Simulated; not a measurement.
# Se2Na2Cu2, PBE: a self-consistent calculation at fixed positions

Program: an electronic-structure code (development build), plane waves with its own PAW datasets. The cell is a crystal's, with a point defect. It was generated, and needn't be a real material.

## Input

Lengths are in Å, energies in eV and positions fractional. Keys for the starting density, mixing and convergence are left out.

```yaml
crystal:
  lattice:
    - [4.057248, 0.077965, -0.069172]
    - [0.077965, 4.212682, 0.035419]
    - [-0.115062, 0.058916, 6.651958]
  atoms:
    - { symbol: Se, position: [0.24673, 0.259537, 0.698758] }
    - { symbol: Na, position: [0.736938, 0.735993, 0.268243] }
    - { symbol: Na, position: [0.243156, 0.334228, 0.150846] }
    - { symbol: Se, position: [0.796491, 0.773668, 0.78273] }
    - { symbol: Cu, position: [0.795583, 0.237974, 0.452389] }
    - { symbol: Cu, position: [0.288612, 0.851292, 0.554661] }
kpoints:
  mp_grid: { grid: [5, 4, 3], shift: [0.5, 0.5, 0.5] }
magnetization:
  spin_polarized: false
scf:
  occupations: { method: fermi_dirac }
  lower_state_search: "off"
hamiltonian:
  pseudopotentials: { kind: paw }
  xc: pbe
basis:
  ecutwfc: 420
```

## Result

- Free energy: -27158.7715 eV per cell, -4526.4619 eV per atom (its zero depends on the PAW datasets)
- Energy extrapolated to zero smearing: -27158.7148 eV per cell
- Valence electrons: 88
- k-points at the start of the run: 30
- Spin: not polarised

Electrons near each atom are the smooth valence density's integral over a sphere (radii in Å: Se 1.40, Na 1.40, Cu 1.40). The spheres may overlap, only waves up to 11 Å⁻¹ are summed, and the values aren't ionic charges.

| Atom | Electrons |
|---|---|
| Se 1 | 15.40 |
| Na 2 | 8.56 |
| Na 3 | 8.29 |
| Se 4 | 14.92 |
| Cu 5 | 18.51 |
| Cu 6 | 19.07 |

Long-wave Fourier components of the smooth valence density, as the integral over the cell of the density times exp(-iG·r), in electrons:

| h k l | d, Å | Re | Im |
|---|---|---|---|
| 0 0 1 | 6.648 | -31.7 | 14.0 |
| 0 1 0 | 4.210 | 7.74 | -2.41 |
| 1 0 0 | 4.053 | 4.34 | -0.56 |
| 0 1 1 | 3.586 | -18.4 | 12.2 |
| 0 1 -1 | 3.528 | -4.15 | -2.41 |
| 1 0 -1 | 3.516 | -10.7 | -0.19 |
| 1 0 1 | 3.408 | 11.0 | 2.44 |
| 0 0 2 | 3.324 | -4.49 | -8.08 |
| 1 1 0 | 2.977 | -9.53 | -7.22 |
| 1 -1 0 | 2.866 | 6.52 | 2.37 |
| 1 1 -1 | 2.730 | -22.0 | 24.4 |
| 1 1 1 | 2.704 | -22.9 | 6.62 |
| 1 -1 -1 | 2.668 | 18.8 | -6.38 |
| 0 1 2 | 2.632 | 6.11 | -8.87 |

This state isn't known to be the ground state.
